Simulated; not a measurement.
# Ga2Zr2C2, RPBE: a self-consistent calculation at fixed positions

Program: an electronic-structure code (development build), plane waves with its own PAW datasets. The cell is a known structure type with other elements put in, then strained and with its atoms displaced. It was generated, and needn't be a real material.

## Input

Lengths are in Å, energies in eV and positions fractional. Keys for the starting density, mixing and convergence are left out.

```yaml
crystal:
  lattice:
    - [3.307594, -0.052444, 0.014063]
    - [-0.052444, 3.396027, 0.027194]
    - [0.029774, 0.057572, 7.235432]
  atoms:
    - { symbol: Ga, position: [0.034046, 0.475626, 0.038462] }
    - { symbol: Ga, position: [0.482095, 0.973338, 0.923975] }
    - { symbol: Zr, position: [0.0156, 0.514991, 0.660281] }
    - { symbol: Zr, position: [0.506975, 0.967002, 0.3416] }
    - { symbol: C, position: [0.944152, 0.531208, 0.315556] }
    - { symbol: C, position: [0.447863, 0.986812, 0.672358] }
kpoints:
  mp_grid: { grid: [5, 5, 3], shift: [0.0, 0.5, 0.0] }
magnetization:
  spin_polarized: false
scf:
  occupations: { method: gaussian, width: 0.0222 }
  lower_state_search: "off"
hamiltonian:
  pseudopotentials: { kind: paw }
  xc: rpbe
basis:
  ecutwfc: 420
```

## Result

- Free energy: -16463.9605 eV per cell, -2743.9934 eV per atom (its zero depends on the PAW datasets)
- Energy extrapolated to zero smearing: -16463.9603 eV per cell
- Valence electrons: 58
- k-points at the start of the run: 38
- Spin: not polarised

Electrons near each atom are the smooth valence density's integral over a sphere (radii in Å: Ga 1.40, Zr 1.40, C 1.06). The spheres may overlap, only waves up to 11 Å⁻¹ are summed, and the values aren't ionic charges.

| Atom | Electrons |
|---|---|
| Ga 1 | 12.54 |
| Ga 2 | 12.84 |
| Zr 3 | 10.30 |
| Zr 4 | 10.23 |
| C 5 | 3.85 |
| C 6 | 4.02 |

Long-wave Fourier components of the smooth valence density, as its integral over the cell times exp(-iG·r), in electrons:

| h k l | d, Å | Re | Im |
|---|---|---|---|
| 0 0 1 | 7.234 | 7.92 | 2.61 |
| 0 0 2 | 3.617 | 5.09 | 3.34 |
| 0 1 0 | 3.394 | -0.11 | 2.98 |
| 1 0 0 | 3.306 | -0.21 | -3.43 |
| 0 1 1 | 3.092 | -1.16 | -0.67 |
| 0 1 -1 | 3.054 | -0.76 | -1.93 |
| 1 0 1 | 3.017 | 3.08 | -3.00 |
| 1 0 -1 | 2.997 | -1.38 | -2.17 |
| 0 1 2 | 2.495 | -4.44 | 14.3 |
| 0 1 -2 | 2.455 | 0.16 | -16.6 |
| 1 0 2 | 2.451 | 0.39 | -17.6 |
| 1 0 -2 | 2.430 | 3.65 | 13.4 |
| 0 0 3 | 2.412 | 19.5 | 2.89 |
| 1 -1 0 | 2.406 | -27.2 | 2.97 |

This state isn't known to be the ground state.
